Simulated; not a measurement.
# Ag2K2F8, PBE: a self-consistent calculation at fixed positions

Program: an electronic-structure code (development build), plane waves with its own PAW datasets. The cell is disordered. It was generated, and needn't be a real material.

## Input

Lengths are in Å, energies in eV and positions fractional. Keys for the starting density, mixing and convergence are left out.

```yaml
crystal:
  lattice:
    - [5.898287, 0.313179, 0.302983]
    - [-0.414327, 5.94011, -0.002523]
    - [-0.153158, 0.325572, 5.71123]
  atoms:
    - { symbol: Ag, position: [0.967459, 0.616803, 0.724207] }
    - { symbol: Ag, position: [0.102254, 0.889492, 0.123164] }
    - { symbol: K, position: [0.806141, 0.357132, 0.244152] }
    - { symbol: K, position: [0.293096, 0.167031, 0.619018] }
    - { symbol: F, position: [0.901498, 0.948883, 0.481912] }
    - { symbol: F, position: [0.604672, 0.051977, 0.962284] }
    - { symbol: F, position: [0.435587, 0.629614, 0.618709] }
    - { symbol: F, position: [0.460187, 0.785016, 0.957598] }
    - { symbol: F, position: [0.373602, 0.496104, 0.937282] }
    - { symbol: F, position: [0.672831, 0.75058, 0.446705] }
    - { symbol: F, position: [0.679658, 0.913338, 0.701957] }
    - { symbol: F, position: [0.724197, 0.28323, 0.769368] }
kpoints:
  mp_grid: { grid: [3, 3, 3], shift: [0.0, 0.0, 0.5] }
magnetization:
  spin_polarized: false
scf:
  occupations: { method: fermi_dirac }
  lower_state_search: "off"
hamiltonian:
  pseudopotentials: { kind: paw }
  xc: pbe
basis:
  ecutwfc: 420
```

## Result

- Free energy: -24706.1710 eV per cell, -2058.8476 eV per atom (its zero depends on the PAW datasets)
- Energy extrapolated to zero smearing: -24706.0183 eV per cell
- Valence electrons: 112
- k-points at the start of the run: 14
- Spin: not polarised

Electrons near each atom are the smooth valence density's integral over a sphere (radii in Å: Ag 1.40, K 1.40, F 0.96). The spheres may overlap, only waves up to 11 Å⁻¹ are summed, and the values aren't ionic charges.

| Atom | Electrons |
|---|---|
| Ag 1 | 17.77 |
| Ag 2 | 17.78 |
| K 3 | 7.81 |
| K 4 | 7.81 |
| F 5 | 6.63 |
| F 6 | 6.52 |
| F 7 | 6.52 |
| F 8 | 6.51 |
| F 9 | 6.53 |
| F 10 | 6.55 |
| F 11 | 6.58 |
| F 12 | 6.59 |

Long-wave Fourier components of the smooth valence density, as its integral over the cell times exp(-iG·r), in electrons:

| h k l | d, Å | Re | Im |
|---|---|---|---|
| 0 1 0 | 5.944 | 6.52 | 24.4 |
| 1 0 0 | 5.911 | 6.54 | 10.4 |
| 0 0 1 | 5.710 | 4.22 | 22.7 |
| 0 1 1 | 4.244 | 1.23 | -13.6 |
| 1 -1 0 | 4.230 | -2.86 | -7.40 |
| 1 0 1 | 4.167 | -9.87 | -20.4 |
| 1 1 0 | 4.154 | 5.42 | 7.69 |
| 1 0 -1 | 4.050 | 1.19 | -3.41 |
| 0 1 -1 | 4.002 | 7.33 | 13.5 |
| 1 1 1 | 3.461 | 3.07 | -19.2 |
| 1 -1 -1 | 3.434 | -9.34 | 3.76 |
| 1 -1 1 | 3.365 | -22.3 | -13.0 |
| 1 1 -1 | 3.266 | 28.2 | 22.2 |
| 0 2 0 | 2.972 | 1.00 | 4.57 |

This state isn't known to be the ground state.
